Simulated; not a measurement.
# CSiOH3, a composed functional: a self-consistent calculation at fixed positions

Program: an electronic-structure code (development build), plane waves with its own PAW datasets. The system is an isolated atom, molecule or cluster in a periodic box.

## Input

Lengths are in Å, energies in eV and positions fractional. Keys for the starting density, mixing and convergence are left out.

```yaml
crystal:
  lattice:
    - [11.696428, 0.0, 0.0]
    - [0.0, 12.037374, 0.0]
    - [0.0, 0.0, 13.284194]
  atoms:
    - { symbol: C, position: [0.560667296, 0.551783832, 0.435958024], spin: 1.0 }
    - { symbol: Si, position: [0.530718304, 0.513997265, 0.570254527] }
    - { symbol: O, position: [0.564771895, 0.479813197, 0.368670947] }
    - { symbol: H, position: [0.57611698, 0.405931284, 0.58903458] }
    - { symbol: H, position: [0.585457523, 0.594068716, 0.631329053] }
    - { symbol: H, position: [0.414542477, 0.517987517, 0.590715914] }
kpoints:
  mp_grid: { grid: [1, 1, 1], shift: [0.0, 0.0, 0.0] }
magnetization:
  spin_polarized: true
scf:
  occupations: { method: gaussian, width: 0.0111 }
hamiltonian:
  pseudopotentials: { kind: paw }
  xc:
    exchange: { pbe: { weight: 1.0, kappa: 0.507, mu: 0.1253 } }
    correlation: lda
basis:
  ecutwfc: 420
```

## Result

- Free energy: -1495.2648 eV per cell, -249.2108 eV per atom (its zero depends on the PAW datasets)
- Energy extrapolated to zero smearing: -1495.2648 eV per cell
- Valence electrons: 17
- k-points at the start of the run: 1
- Spin: collinear
- Total spin moment of the cell: about 1.0 μB

Electrons near each atom are the smooth valence density's integral over a sphere (radii in Å: C 1.06, Si 1.40, O 0.95, H 0.66). The spheres may overlap, only waves up to 11 Å⁻¹ are summed, and the values aren't ionic charges. The spin moments are the program's own, from other spheres that don't overlap.

| Atom | Electrons | Spin moment, μB |
|---|---|---|
| C 1 | 4.46 | 0.15 |
| Si 2 | 4.35 | 0.02 |
| O 3 | 5.79 | 0.17 |
| H 4 | 0.76 | 0.01 |
| H 5 | 0.77 | 0.00 |
| H 6 | 0.78 | 0.00 |

Long-wave Fourier components of the smooth valence density, as its integral over the cell times exp(-iG·r), in electrons:

| h k l | d, Å | Re | Im |
|---|---|---|---|
| 0 0 1 | 13.284 | -13.2 | -2.63 |
| 0 1 0 | 12.037 | -15.7 | 0.91 |
| 1 0 0 | 11.696 | -15.1 | 4.95 |
| 0 1 1 | 8.920 | 11.8 | 1.86 |
| 0 1 -1 | 8.920 | 12.5 | -3.59 |
| 1 0 1 | 8.779 | 13.4 | -1.29 |
| 1 0 -1 | 8.779 | 10.1 | -6.16 |
| 1 1 0 | 8.389 | 13.8 | -5.30 |
| 1 -1 0 | 8.389 | 14.1 | -3.72 |
| 1 1 1 | 7.093 | -12.0 | 1.53 |
| 1 1 -1 | 7.093 | -9.29 | 6.75 |
| 1 -1 1 | 7.093 | -13.0 | 0.22 |
| 1 -1 -1 | 7.093 | -9.01 | 5.02 |
| 0 0 2 | 6.642 | 4.50 | 3.27 |

This state isn't known to be the ground state.
